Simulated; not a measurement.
# SnI4, PBE with spin-orbit coupling: a self-consistent calculation at fixed positions

Program: an electronic-structure code (development build), plane waves with its own PAW datasets. The cell matches entry 1010043 of the Crystallography Open Database, at 1.042 times its volume per atom.

## Input

Lengths are in Å, energies in eV and positions fractional. Keys for the starting density, mixing and convergence are left out.

```yaml
crystal:
  lattice:
    - [6.20416876, 0.0, 0.0]
    - [0.0, 6.20416876, 0.0]
    - [0.0, 0.0, 6.20416876]
  atoms:
    - { symbol: Sn, position: [0.0, 0.0, 0.0] }
    - { symbol: I, position: [0.25, 0.25, 0.25] }
    - { symbol: I, position: [0.75, 0.75, 0.25] }
    - { symbol: I, position: [0.25, 0.75, 0.75] }
    - { symbol: I, position: [0.75, 0.25, 0.75] }
kpoints:
  mp_grid: { grid: [3, 3, 3], shift: [0.5, 0.5, 0.5] }
magnetization:
  noncollinear: true
  spin_orbit: true
scf:
  occupations: { method: fermi_dirac }
hamiltonian:
  pseudopotentials: { kind: paw_fr }
  xc: pbe
basis:
  ecutwfc: 420
```

## Result

- Free energy: -36091.8664 eV per cell, -7218.3733 eV per atom (its zero depends on the PAW datasets)
- Energy extrapolated to zero smearing: -36091.8644 eV per cell
- Valence electrons: 82
- k-points at the start of the run: 4
- Spin: spinor wavefunctions, with every site's spin moment under 0.01 μB

Electrons near each atom are the smooth valence density's integral over a sphere (radii in Å: Sn 1.40, I 1.40). The spheres may overlap, only waves up to 11 Å⁻¹ are summed, and the values aren't ionic charges.

| Atom | Electrons |
|---|---|
| Sn 1 | 12.25 |
| I 2 | 15.07 |
| I 3 | 15.07 |
| I 4 | 15.07 |
| I 5 | 15.07 |

Long-wave Fourier components of the smooth valence density, as its integral over the cell times exp(-iG·r), in electrons:

| h k l | d, Å | Re | Im |
|---|---|---|---|
| 0 0 1 | 6.204 | 11.9 | 0.00 |
| 0 1 0 | 6.204 | 11.9 | 0.00 |
| 1 0 0 | 6.204 | 11.9 | 0.00 |
| 0 1 1 | 4.387 | 10.1 | 0.00 |
| 0 1 -1 | 4.387 | 10.1 | 0.00 |
| 1 0 1 | 4.387 | 10.1 | 0.00 |
| 1 0 -1 | 4.387 | 10.1 | 0.00 |
| 1 1 0 | 4.387 | 10.1 | 0.00 |
| 1 -1 0 | 4.387 | 10.1 | 0.00 |
| 1 1 1 | 3.582 | 9.26 | 46.3 |
| 1 1 -1 | 3.582 | 9.26 | -46.3 |
| 1 -1 1 | 3.582 | 9.26 | -46.3 |
| 1 -1 -1 | 3.582 | 9.26 | 46.3 |
| 0 0 2 | 3.102 | -33.2 | 0.00 |

This state isn't known to be the ground state.
